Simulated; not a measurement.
# Fe4As4S4, a composed functional: a self-consistent calculation at fixed positions

Program: an electronic-structure code (development build), plane waves with its own PAW datasets. The cell is strained, with displaced atoms. It was generated, and needn't be a real material.

## Input

Lengths are in Å, energies in eV and positions fractional. Keys for the starting density, mixing and convergence are left out.

```yaml
crystal:
  lattice:
    - [5.773174, -0.021432, 0.003248]
    - [-0.021174, 5.705861, -0.022398]
    - [-2.201403, -0.012944, 5.379091]
  atoms:
    - { symbol: Fe, position: [0.258511, 0.968852, 0.331164] }
    - { symbol: Fe, position: [0.729678, 0.011412, 0.695333] }
    - { symbol: Fe, position: [0.270405, 0.498987, 0.803665] }
    - { symbol: Fe, position: [0.662712, 0.515142, 0.1425] }
    - { symbol: As, position: [0.153557, 0.37824, 0.375382] }
    - { symbol: As, position: [0.85876, 0.653235, 0.62455] }
    - { symbol: As, position: [0.185184, 0.144369, 0.867412] }
    - { symbol: As, position: [0.850638, 0.858552, 0.150892] }
    - { symbol: S, position: [0.300044, 0.698401, 0.193198] }
    - { symbol: S, position: [0.603667, 0.36881, 0.825201] }
    - { symbol: S, position: [0.349852, 0.833071, 0.637814] }
    - { symbol: S, position: [0.696008, 0.159629, 0.340075] }
kpoints:
  mp_grid: { grid: [4, 3, 4], shift: [0.5, 0.5, 0.5] }
magnetization:
  spin_polarized: false
scf:
  occupations: { method: gaussian, width: 0.0773 }
  lower_state_search: "off"
hamiltonian:
  pseudopotentials: { kind: paw }
  xc: { exchange: r2scan, correlation: pbesol }
basis:
  ecutwfc: 500
```

## Result

- Free energy: -41071.7854 eV per cell, -3422.6488 eV per atom (its zero depends on the PAW datasets)
- Energy extrapolated to zero smearing: -41071.7849 eV per cell
- Valence electrons: 148
- k-points at the start of the run: 24
- Spin: not polarised

Electrons near each atom are the smooth valence density's integral over a sphere (radii in Å: Fe 1.40, As 1.40, S 1.32). The spheres may overlap, only waves up to 11 Å⁻¹ are summed, and the values aren't ionic charges.

| Atom | Electrons |
|---|---|
| Fe 1 | 17.47 |
| Fe 2 | 16.19 |
| Fe 3 | 16.82 |
| Fe 4 | 16.59 |
| As 5 | 14.11 |
| As 6 | 14.13 |
| As 7 | 14.18 |
| As 8 | 14.35 |
| S 9 | 6.21 |
| S 10 | 5.99 |
| S 11 | 6.11 |
| S 12 | 5.49 |

Long-wave Fourier components of the smooth valence density, as its integral over the cell times exp(-iG·r), in electrons:

| h k l | d, Å | Re | Im |
|---|---|---|---|
| 0 1 0 | 5.706 | -0.67 | 5.71 |
| 0 0 1 | 5.380 | -1.91 | 1.86 |
| 1 0 0 | 5.344 | 7.27 | -5.01 |
| 1 0 -1 | 4.809 | -6.46 | 4.71 |
| 0 1 -1 | 3.930 | -13.6 | -0.62 |
| 1 -1 0 | 3.920 | 21.9 | 0.29 |
| 0 1 1 | 3.899 | -0.62 | -4.52 |
| 1 1 0 | 3.881 | -12.1 | 5.65 |
| 1 -1 -1 | 3.680 | 40.3 | -2.68 |
| 1 1 -1 | 3.674 | 37.0 | 5.16 |
| 1 0 1 | 3.230 | -6.19 | 2.43 |
| 1 0 -2 | 2.880 | -54.4 | -0.01 |
| 2 0 -1 | 2.863 | 7.82 | -0.91 |
| 0 2 0 | 2.853 | 32.0 | 2.47 |

This state isn't known to be the ground state.
